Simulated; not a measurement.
# Fe2, PBE: a self-consistent calculation at fixed positions

Program: an electronic-structure code (development build), plane waves with its own PAW datasets. The cell is a known structure type with other elements put in, at an estimated volume. It was generated, and needn't be a real material.

## Input

Lengths are in Å, energies in eV and positions fractional. Keys for the starting density, mixing and convergence are left out.

```yaml
crystal:
  lattice:
    - [3.70615876, 1.85307938, 1.85307938]
    - [1.85307938, 3.70615876, 1.85307938]
    - [1.85307938, 1.85307938, 3.70615876]
  atoms:
    - { symbol: Fe, position: [0.0, 0.0, 0.0], spin: 2.4, spin_axis: [-0.65607, 0.54963, 0.51718] }
    - { symbol: Fe, position: [0.5, 0.5, 0.5], spin: 2.4, spin_axis: [0.15406, -0.40848, -0.89967] }
kpoints:
  mp_grid: { grid: [8, 8, 8], shift: [0.5, 0.5, 0.5] }
magnetization:
  noncollinear: true
  spin_orbit: false
scf:
  occupations: { method: fermi_dirac }
hamiltonian:
  pseudopotentials: { kind: paw }
  xc: pbe
basis:
  ecutwfc: 420
```

## Result

The moments were held by a constraint that the input above leaves out: spin_locking {"lock_directions": true}.

- Free energy: -8960.4473 eV per cell, -4480.2237 eV per atom (its zero depends on the PAW datasets)
- Energy extrapolated to zero smearing: -8960.3936 eV per cell
- Valence electrons: 32
- k-points at the start of the run: 60
- Spin: spinor wavefunctions
- Total spin moment of the cell: about (-1.1, 0.3, -0.8) μB

Electrons near each atom are the smooth valence density's integral over a sphere (radii in Å: Fe 1.40). The spheres may overlap, only waves up to 11 Å⁻¹ are summed, and the values aren't ionic charges. The spin moments are the program's own, under a smooth weight round each atom that overlaps its neighbours', so an atom can show some of a neighbour's spin and they needn't add up to the total.

| Atom | Electrons | Spin moment (x, y, z), μB |
|---|---|---|
| Fe 1 | 15.70 | -1.40, 1.17, 1.10 |
| Fe 2 | 15.70 | 0.32, -0.87, -1.92 |

Long-wave Fourier components of the smooth valence density, as its integral over the cell times exp(-iG·r), in electrons:

| h k l | d, Å | Re | Im |
|---|---|---|---|
| 0 1 1 | 2.140 | 17.8 | 0.00 |
| 1 0 1 | 2.140 | 17.8 | 0.00 |
| 1 1 0 | 2.140 | 17.8 | 0.00 |
| 2 2 2 | 2.140 | 17.8 | 0.00 |
| 1 1 2 | 1.853 | 15.4 | 0.00 |
| 2 1 1 | 1.853 | 15.4 | 0.00 |
| 1 2 1 | 1.853 | 15.4 | 0.00 |
| 0 1 -1 | 1.310 | 9.51 | 0.00 |
| 1 0 -1 | 1.310 | 9.51 | 0.00 |
| 1 -1 0 | 1.310 | 9.51 | 0.00 |
| 2 3 3 | 1.310 | 9.54 | 0.00 |
| 3 2 3 | 1.310 | 9.54 | 0.00 |
| 3 3 2 | 1.310 | 9.54 | 0.00 |
| 2 1 3 | 1.117 | 6.69 | 0.00 |
